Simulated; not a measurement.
# BaF6Ti, LDA +U with spin-orbit coupling: a self-consistent calculation at fixed positions

Program: an electronic-structure code (development build), plane waves with its own PAW datasets. The cell is a known structure type with other elements put in, at an estimated volume. It was generated, and needn't be a real material.

## Input

Lengths are in Å, energies in eV and positions fractional. Keys for the starting density, mixing and convergence are left out.

```yaml
crystal:
  lattice:
    - [3.641213, 2.102254, 2.364205]
    - [-3.641213, 2.102254, 2.364205]
    - [0.0, -4.204508, 2.364205]
  atoms:
    - { symbol: Ba, position: [0.5, 0.5, 0.5] }
    - { symbol: F, position: [0.26, 0.897, 0.26] }
    - { symbol: F, position: [0.26, 0.26, 0.897] }
    - { symbol: F, position: [0.897, 0.26, 0.26] }
    - { symbol: F, position: [0.74, 0.103, 0.74] }
    - { symbol: F, position: [0.103, 0.74, 0.74] }
    - { symbol: F, position: [0.74, 0.74, 0.103] }
    - { symbol: Ti, position: [0.0, 0.0, 0.0], spin: 1, spin_axis: [0.0, -0.87165, 0.49013] }
kpoints:
  mp_grid: { grid: [4, 4, 4], shift: [0.0, 0.0, 0.0] }
magnetization:
  noncollinear: true
  spin_orbit: true
scf:
  occupations: { method: gaussian, width: 0.1834 }
hamiltonian:
  pseudopotentials: { kind: paw_fr }
  xc: lda
  hubbard:
    projectors: all-electron-ortho-atomic
    sites: [{ species: Ti, l: d, u_eff: 4.04 }]
basis:
  ecutwfc: 420
```

## Result

- Free energy: -13006.2109 eV per cell, -1625.7764 eV per atom (its zero depends on the PAW datasets)
- Energy extrapolated to zero smearing: -13006.2109 eV per cell
- Valence electrons: 64
- k-points at the start of the run: 24
- Spin: spinor wavefunctions, with every site's spin moment under 0.01 μB

Electrons near each atom are the smooth valence density's integral over a sphere (radii in Å: Ba 1.40, F 0.96, Ti 1.40). The spheres may overlap, only waves up to 11 Å⁻¹ are summed, and the values aren't ionic charges.

| Atom | Electrons |
|---|---|
| Ba 1 | 7.30 |
| F 2 | 6.74 |
| F 3 | 6.74 |
| F 4 | 6.74 |
| F 5 | 6.74 |
| F 6 | 6.74 |
| F 7 | 6.74 |
| Ti 8 | 13.21 |

Eigenvalues of the Hubbard occupation matrices (spin and orbital together):

- Ti 8 3d: 0.16 0.16 0.17 0.17 0.17 0.17 0.27 0.27 0.27 0.27

Long-wave Fourier components of the smooth valence density, as the integral over the cell of the density times exp(-iG·r), in electrons:

| h k l | d, Å | Re | Im |
|---|---|---|---|
| 0 1 0 | 4.713 | 11.7 | 0.00 |
| 1 0 0 | 4.713 | 11.7 | 0.00 |
| 0 0 1 | 4.713 | 11.7 | 0.00 |
| 1 -1 0 | 3.641 | 8.98 | 0.00 |
| 0 1 -1 | 3.641 | 8.98 | 0.00 |
| 1 0 -1 | 3.641 | 8.98 | 0.00 |
| 0 1 1 | 3.091 | 12.1 | 0.00 |
| 1 0 1 | 3.091 | 12.1 | 0.00 |
| 1 1 0 | 3.091 | 12.1 | 0.00 |
| 1 -1 1 | 2.881 | 13.0 | 0.00 |
| 1 -1 -1 | 2.881 | 13.0 | 0.00 |
| 1 1 -1 | 2.881 | 13.0 | 0.00 |
| 1 1 1 | 2.364 | -20.5 | 0.00 |
| 0 2 0 | 2.357 | -8.26 | 0.00 |

This state isn't known to be the ground state.
